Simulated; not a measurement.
# Os4Ge4Mg2, r2SCAN +U: a self-consistent calculation at fixed positions

Program: an electronic-structure code (development build), plane waves with its own PAW datasets. The cell is a known structure type with other elements put in, at an estimated volume. It was generated, and needn't be a real material.

## Input

Lengths are in Å, energies in eV and positions fractional. Keys for the starting density, mixing and convergence are left out.

```yaml
crystal:
  lattice:
    - [6.612522, 0.0, 0.0]
    - [0.0, 6.612522, 0.0]
    - [0.0, 0.0, 3.894622]
  atoms:
    - { symbol: Os, position: [0.17829, 0.67829, 0.5] }
    - { symbol: Os, position: [0.32171, 0.17829, 0.5] }
    - { symbol: Os, position: [0.82171, 0.32171, 0.5] }
    - { symbol: Os, position: [0.67829, 0.82171, 0.5] }
    - { symbol: Ge, position: [0.37965, 0.87966, 0.0] }
    - { symbol: Ge, position: [0.12034, 0.37965, 0.0] }
    - { symbol: Ge, position: [0.62035, 0.12034, 0.0] }
    - { symbol: Ge, position: [0.87966, 0.62035, 0.0] }
    - { symbol: Mg, position: [0.0, 0.0, 0.0] }
    - { symbol: Mg, position: [0.5, 0.5, 0.0] }
kpoints:
  mp_grid: { grid: [3, 3, 5], shift: [0.5, 0.5, 0.5] }
magnetization:
  spin_polarized: false
scf:
  occupations: { method: methfessel_paxton, width: 0.0223 }
  lower_state_search: "off"
hamiltonian:
  pseudopotentials: { kind: paw }
  xc: r2scan
  hubbard:
    projectors: all-electron-ortho-atomic
    sites: [{ species: Os, l: d, u: 1.84, j: 0.8 }]
basis:
  ecutwfc: 500
```

## Result

- Free energy: -66643.1321 eV per cell, -6664.3132 eV per atom (its zero depends on the PAW datasets)
- Energy extrapolated to zero smearing: -66643.1320 eV per cell
- Valence electrons: 140
- k-points at the start of the run: 9
- Spin: not polarised

Electrons near each atom are the smooth valence density's integral over a sphere (radii in Å: Os 1.40, Ge 1.40, Mg 1.40). The spheres may overlap, only waves up to 11 Å⁻¹ are summed, and the values aren't ionic charges.

| Atom | Electrons |
|---|---|
| Os 1 | 14.56 |
| Os 2 | 14.56 |
| Os 3 | 14.56 |
| Os 4 | 14.56 |
| Ge 5 | 13.30 |
| Ge 6 | 13.30 |
| Ge 7 | 13.30 |
| Ge 8 | 13.30 |
| Mg 9 | 9.08 |
| Mg 10 | 9.08 |

Eigenvalues of the Hubbard occupation matrices (for one spin):

- Os 1 5d: 0.60 0.70 0.75 0.78 0.84
- Os 2 5d: 0.60 0.70 0.75 0.78 0.84
- Os 3 5d: 0.60 0.70 0.75 0.78 0.84
- Os 4 5d: 0.60 0.70 0.75 0.78 0.84

Long-wave Fourier components of the smooth valence density, as its integral over the cell times exp(-iG·r), in electrons:

| h k l | d, Å | Re | Im |
|---|---|---|---|
| 1 1 0 | 4.676 | -17.5 | 0.00 |
| 1 -1 0 | 4.676 | -17.5 | 0.00 |
| 0 0 1 | 3.895 | 14.2 | 0.00 |
| 0 2 0 | 3.306 | -7.80 | 0.00 |
| 2 0 0 | 3.306 | -7.80 | 0.00 |
| 1 1 1 | 2.993 | 0.49 | 0.00 |
| 1 1 -1 | 2.993 | 0.49 | 0.00 |
| 1 -1 1 | 2.993 | 0.49 | 0.00 |
| 1 -1 -1 | 2.993 | 0.49 | 0.00 |
| 1 2 0 | 2.957 | 0.83 | 0.00 |
| 1 -2 0 | 2.957 | -0.83 | 0.00 |
| 2 1 0 | 2.957 | -0.83 | 0.00 |
| 2 -1 0 | 2.957 | 0.83 | 0.00 |
| 0 2 1 | 2.521 | 33.3 | 0.00 |

This state isn't known to be the ground state.
